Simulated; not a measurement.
# Se4Cu2O10, a composed functional: a self-consistent calculation at fixed positions

Program: an electronic-structure code (development build), plane waves with its own PAW datasets. The cell is a slab in vacuum. It was generated, and needn't be a real material.

## Input

Lengths are in Å, energies in eV and positions fractional. Keys for the starting density, mixing and convergence are left out.

```yaml
crystal:
  lattice:
    - [6.585406, 0.0, 0.0]
    - [0.756051, 9.15473, 0.0]
    - [0.0, 0.0, 19.42649599]
  atoms:
    - { symbol: Se, position: [0.029655, 0.413349, 0.55742261] }
    - { symbol: Se, position: [0.608553, 0.430342, 0.47857379] }
    - { symbol: Se, position: [0.480811, 0.039134, 0.55049529] }
    - { symbol: Se, position: [0.211464, 0.727425, 0.44917672] }
    - { symbol: Cu, position: [0.74778, 0.725415, 0.55488505] }
    - { symbol: Cu, position: [0.916163, 0.076065, 0.4621665] }
    - { symbol: O, position: [0.879352, 0.376952, 0.48588363] }
    - { symbol: O, position: [0.939798, 0.802534, 0.44208666] }
    - { symbol: O, position: [0.954777, 0.587227, 0.56245326] }
    - { symbol: O, position: [0.50315, 0.390062, 0.5538608] }
    - { symbol: O, position: [0.526244, 0.871167, 0.54508127] }
    - { symbol: O, position: [0.992827, 0.076308, 0.55218224] }
    - { symbol: O, position: [0.190416, 0.058386, 0.44964061] }
    - { symbol: O, position: [0.591822, 0.632171, 0.50082125] }
    - { symbol: O, position: [0.613287, 0.120535, 0.48320767] }
    - { symbol: O, position: [0.210359, 0.55775, 0.43754674] }
kpoints:
  mp_grid: { grid: [3, 2, 1], shift: [0.5, 0.0, 0.0] }
magnetization:
  spin_polarized: false
scf:
  occupations: { method: fermi_dirac }
  lower_state_search: "off"
hamiltonian:
  pseudopotentials: { kind: paw }
  xc: { exchange: { b88: 0.5, pbe: 0.5 }, correlation: lda }
efield:
  axis: 3
  dipole_correction: true
  amplitude: 0.27
basis:
  ecutwfc: 420
```

## Result

- Free energy: -41111.6538 eV per cell, -2569.4784 eV per atom (its zero depends on the PAW datasets)
- Energy extrapolated to zero smearing: -41111.4863 eV per cell
- Valence electrons: 162
- k-points at the start of the run: 4
- Spin: not polarised

Electrons near each atom are the smooth valence density's integral over a sphere (radii in Å: Se 1.40, Cu 1.40, O 0.95). The spheres may overlap, only waves up to 11 Å⁻¹ are summed, and the values aren't ionic charges.

| Atom | Electrons |
|---|---|
| Se 1 | 16.00 |
| Se 2 | 16.00 |
| Se 3 | 16.26 |
| Se 4 | 15.97 |
| Cu 5 | 19.36 |
| Cu 6 | 18.90 |
| O 7 | 5.79 |
| O 8 | 5.50 |
| O 9 | 5.86 |
| O 10 | 5.69 |
| O 11 | 5.93 |
| O 12 | 5.40 |
| O 13 | 5.41 |
| O 14 | 5.69 |
| O 15 | 5.65 |
| O 16 | 5.79 |

Long-wave Fourier components of the smooth valence density, as its integral over the cell times exp(-iG·r), in electrons:

| h k l | d, Å | Re | Im |
|---|---|---|---|
| 0 0 1 | 19.427 | -154 | 5.67 |
| 0 0 2 | 9.713 | 130 | -9.85 |
| 0 1 0 | 9.155 | -2.86 | 9.22 |
| 0 1 1 | 8.281 | 3.27 | -11.2 |
| 0 1 -1 | 8.281 | 1.78 | -4.64 |
| 0 1 2 | 6.662 | -2.61 | 10.3 |
| 0 1 -2 | 6.662 | -0.76 | -1.65 |
| 1 0 0 | 6.563 | 10.9 | 22.1 |
| 0 0 3 | 6.476 | -95.4 | 11.4 |
| 1 0 1 | 6.218 | -18.2 | -27.1 |
| 1 0 -1 | 6.218 | -0.66 | -16.6 |
| 1 1 0 | 5.555 | -0.03 | -4.12 |
| 1 0 2 | 5.438 | 21.3 | 31.2 |
| 1 0 -2 | 5.438 | -10.5 | 11.3 |

This state isn't known to be the ground state.
